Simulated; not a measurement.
# O4I2Bi2Li2, a composed functional: a self-consistent calculation at fixed positions

Program: an electronic-structure code (development build), plane waves with its own PAW datasets. The cell is a known structure type with other elements put in, at an estimated volume, with no exact symmetry. It was generated, and needn't be a real material.

## Input

Lengths are in Å, energies in eV and positions fractional. Keys for the starting density, mixing and convergence are left out.

```yaml
crystal:
  lattice:
    - [5.55058567, -0.00664664, 0.1842914]
    - [2.78299687, -6.51445651, 0.1629839]
    - [-0.17734449, 0.05881489, -5.4366117]
  atoms:
    - { symbol: O, position: [0.234781, 0.995345, 0.970464] }
    - { symbol: O, position: [0.767899, 0.980899, 0.483453] }
    - { symbol: O, position: [0.765117, 0.99034, 0.968767] }
    - { symbol: O, position: [0.202649, 0.013717, 0.525062] }
    - { symbol: I, position: [0.701823, 0.540423, 0.70247] }
    - { symbol: I, position: [0.241488, 0.496587, 0.241379] }
    - { symbol: Bi, position: [0.067791, 0.870247, 0.744263] }
    - { symbol: Bi, position: [0.918427, 0.189618, 0.26089] }
    - { symbol: Li, position: [0.404902, 0.203557, 0.739786] }
    - { symbol: Li, position: [0.590581, 0.757754, 0.261018] }
kpoints:
  mp_grid: { grid: [4, 3, 4], shift: [0.5, 0.5, 0.5] }
magnetization:
  spin_polarized: false
scf:
  occupations: { method: fermi_dirac, width: 0.0149 }
  lower_state_search: "off"
hamiltonian:
  pseudopotentials: { kind: paw }
  xc: { exchange: { rpw86: 0.33, slater: 0.67 }, correlation: lyp }
basis:
  ecutwfc: 420
```

## Result

- Free energy: -41657.0608 eV per cell, -4165.7061 eV per atom (its zero depends on the PAW datasets)
- Energy extrapolated to zero smearing: -41657.0578 eV per cell
- Valence electrons: 94
- k-points at the start of the run: 24
- Spin: not polarised

Electrons near each atom are the smooth valence density's integral over a sphere (radii in Å: O 0.95, I 1.40, Bi 1.40, Li 1.40). The spheres may overlap, only waves up to 11 Å⁻¹ are summed, and the values aren't ionic charges.

| Atom | Electrons |
|---|---|
| O 1 | 5.67 |
| O 2 | 5.56 |
| O 3 | 5.56 |
| O 4 | 5.71 |
| I 5 | 15.08 |
| I 6 | 15.09 |
| Bi 7 | 13.49 |
| Bi 8 | 12.71 |
| Li 9 | 2.46 |
| Li 10 | 2.40 |

Long-wave Fourier components of the smooth valence density, as its integral over the cell times exp(-iG·r), in electrons:

| h k l | d, Å | Re | Im |
|---|---|---|---|
| 0 1 0 | 6.510 | 7.64 | 1.73 |
| 0 0 1 | 5.427 | -5.04 | 1.76 |
| 1 1 0 | 5.101 | 17.9 | -3.10 |
| 1 0 0 | 5.097 | 16.3 | 0.48 |
| 0 1 -1 | 4.213 | 18.5 | -7.32 |
| 0 1 1 | 4.125 | -13.6 | 6.59 |
| 1 1 -1 | 3.852 | -13.3 | 1.67 |
| 1 0 -1 | 3.815 | 10.3 | -1.08 |
| 1 0 1 | 3.622 | -11.2 | -7.57 |
| 1 1 1 | 3.595 | 10.8 | 6.91 |
| 1 2 0 | 3.419 | 6.49 | 0.21 |
| 1 -1 0 | 3.415 | 12.5 | 2.06 |
| 0 2 0 | 3.255 | 28.8 | -1.80 |
| 1 2 -1 | 2.971 | 35.5 | -8.72 |

This state isn't known to be the ground state.
